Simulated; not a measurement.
# B6Cr2Hg, a composed functional: a self-consistent calculation at fixed positions

Program: an electronic-structure code (development build), plane waves with its own PAW datasets. The cell is a known structure type with other elements put in, at an estimated volume. It was generated, and needn't be a real material.

## Input

Lengths are in Å, energies in eV and positions fractional. Keys for the starting density, mixing and convergence are left out.

```yaml
crystal:
  lattice:
    - [-1.567686, 3.271886, 4.152034]
    - [3.135371, 0.0, 0.0]
    - [1.567686, 3.271886, -4.152034]
  atoms:
    - { symbol: B, position: [0.5396, 0.3031, 0.9334] }
    - { symbol: B, position: [0.0666, 0.3031, 0.4604] }
    - { symbol: B, position: [0.4604, 0.6969, 0.0666] }
    - { symbol: B, position: [0.9334, 0.6969, 0.5396] }
    - { symbol: Cr, position: [0.3459, 0.8459, 0.6541] }
    - { symbol: Cr, position: [0.6541, 0.1541, 0.3459] }
    - { symbol: Hg, position: [0.0, 0.0, 0.0] }
    - { symbol: B, position: [0.6423, 0.5, 0.6423] }
    - { symbol: B, position: [0.3577, 0.5, 0.3577] }
kpoints:
  mp_grid: { grid: [2, 4, 2], shift: [0, 0, 0] }
magnetization:
  spin_polarized: false
scf:
  occupations: { method: fermi_dirac }
hamiltonian:
  pseudopotentials: { kind: paw }
  xc: { preset: r2scan0, exx: 0.208 }
basis:
  ecutwfc: 500
```

## Result

The hybrid ran on the mesh above. Its free energy and density were then corrected to a 4×6×4 mesh, by adding the change that an r2SCAN run showed between the two meshes.

- Free energy: -21523.0758 eV per cell, -2391.4529 eV per atom (its zero depends on the PAW datasets)
- Valence electrons: 66
- k-points at the start of the run: 9
- Spin: not polarised

Electrons near each atom are the smooth valence density's integral over a sphere (radii in Å: B 1.15, Cr 1.40, Hg 1.40). The spheres may overlap, only waves up to 11 Å⁻¹ are summed, and the values aren't ionic charges.

| Atom | Electrons |
|---|---|
| B 1 | 3.26 |
| B 2 | 3.26 |
| B 3 | 3.26 |
| B 4 | 3.26 |
| Cr 5 | 14.26 |
| Cr 6 | 14.26 |
| Hg 7 | 18.51 |
| B 8 | 3.34 |
| B 9 | 3.34 |

Long-wave Fourier components of the smooth valence density, as its integral over the cell times exp(-iG·r), in electrons:

| h k l | d, Å | Re | Im |
|---|---|---|---|
| 1 0 -1 | 4.152 | 5.10 | 0.00 |
| 1 0 1 | 3.272 | 26.4 | 0.00 |
| 0 1 0 | 2.933 | 18.3 | 0.00 |
| 1 -1 -1 | 2.933 | 18.3 | 0.00 |
| 0 1 1 | 2.828 | -4.16 | 0.00 |
| 1 -1 0 | 2.828 | -4.16 | 0.00 |
| 0 0 2 | 2.570 | 7.69 | 0.00 |
| 2 0 0 | 2.570 | 7.69 | 0.00 |
| 1 0 -2 | 2.549 | 25.8 | 0.00 |
| 2 0 -1 | 2.549 | 25.8 | 0.00 |
| 0 1 -1 | 2.337 | 16.1 | 0.00 |
| 1 1 0 | 2.337 | 16.1 | 0.00 |
| 1 -1 -2 | 2.337 | 16.1 | 0.00 |
| 2 -1 -1 | 2.337 | 16.1 | 0.00 |

This state isn't known to be the ground state.
